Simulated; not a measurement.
# CH4, r2SCAN: a self-consistent calculation at fixed positions

Program: an electronic-structure code (development build), plane waves with its own PAW datasets. The system is an isolated atom, molecule or cluster in a periodic box.

## Input

Lengths are in Å, energies in eV and positions fractional. Keys for the starting density, mixing and convergence are left out.

```yaml
crystal:
  lattice:
    - [9.481253, 0.0, 0.0]
    - [0.0, 9.737478, 0.0]
    - [0.0, 0.0, 9.66465]
  atoms:
    - { symbol: C, position: [0.510418505, 0.495357654, 0.482528369] }
    - { symbol: H, position: [0.471189474, 0.502663848, 0.586242115] }
    - { symbol: H, position: [0.421761248, 0.48752665, 0.413757885] }
    - { symbol: H, position: [0.567932135, 0.589336671, 0.459955271] }
    - { symbol: H, position: [0.578238752, 0.410663329, 0.470643914] }
kpoints:
  mp_grid: { grid: [1, 1, 1], shift: [0.0, 0.0, 0.0] }
magnetization:
  spin_polarized: false
scf:
  occupations: { method: fermi_dirac }
  lower_state_search: "off"
hamiltonian:
  pseudopotentials: { kind: paw }
  xc: r2scan
basis:
  ecutwfc: 500
```

## Result

- Free energy: -316.6626 eV per cell, -63.3325 eV per atom (its zero depends on the PAW datasets)
- Energy extrapolated to zero smearing: -316.6626 eV per cell
- Valence electrons: 8
- k-points at the start of the run: 1
- Spin: not polarised

Electrons near each atom are the smooth valence density's integral over a sphere (radii in Å: C 1.06, H 0.66). The spheres may overlap, only waves up to 11 Å⁻¹ are summed, and the values aren't ionic charges.

| Atom | Electrons |
|---|---|
| C 1 | 4.69 |
| H 2 | 0.90 |
| H 3 | 0.90 |
| H 4 | 0.88 |
| H 5 | 0.92 |

Long-wave Fourier components of the smooth valence density, as its integral over the cell times exp(-iG·r), in electrons:

| h k l | d, Å | Re | Im |
|---|---|---|---|
| 0 1 0 | 9.738 | -7.35 | -0.17 |
| 0 0 1 | 9.665 | -7.30 | -0.83 |
| 1 0 0 | 9.481 | -7.30 | 0.47 |
| 0 1 1 | 6.859 | 6.69 | 0.90 |
| 0 1 -1 | 6.859 | 6.73 | -0.57 |
| 1 1 0 | 6.793 | 6.73 | -0.20 |
| 1 -1 0 | 6.793 | 6.73 | -0.49 |
| 1 0 1 | 6.768 | 6.73 | 0.20 |
| 1 0 -1 | 6.768 | 6.61 | -1.21 |
| 1 1 1 | 5.558 | -6.17 | -0.36 |
| 1 1 -1 | 5.558 | -6.14 | 0.85 |
| 1 -1 1 | 5.558 | -6.19 | -0.14 |
| 1 -1 -1 | 5.558 | -6.09 | 1.17 |
| 0 2 0 | 4.869 | 5.74 | 0.29 |

This state isn't known to be the ground state.
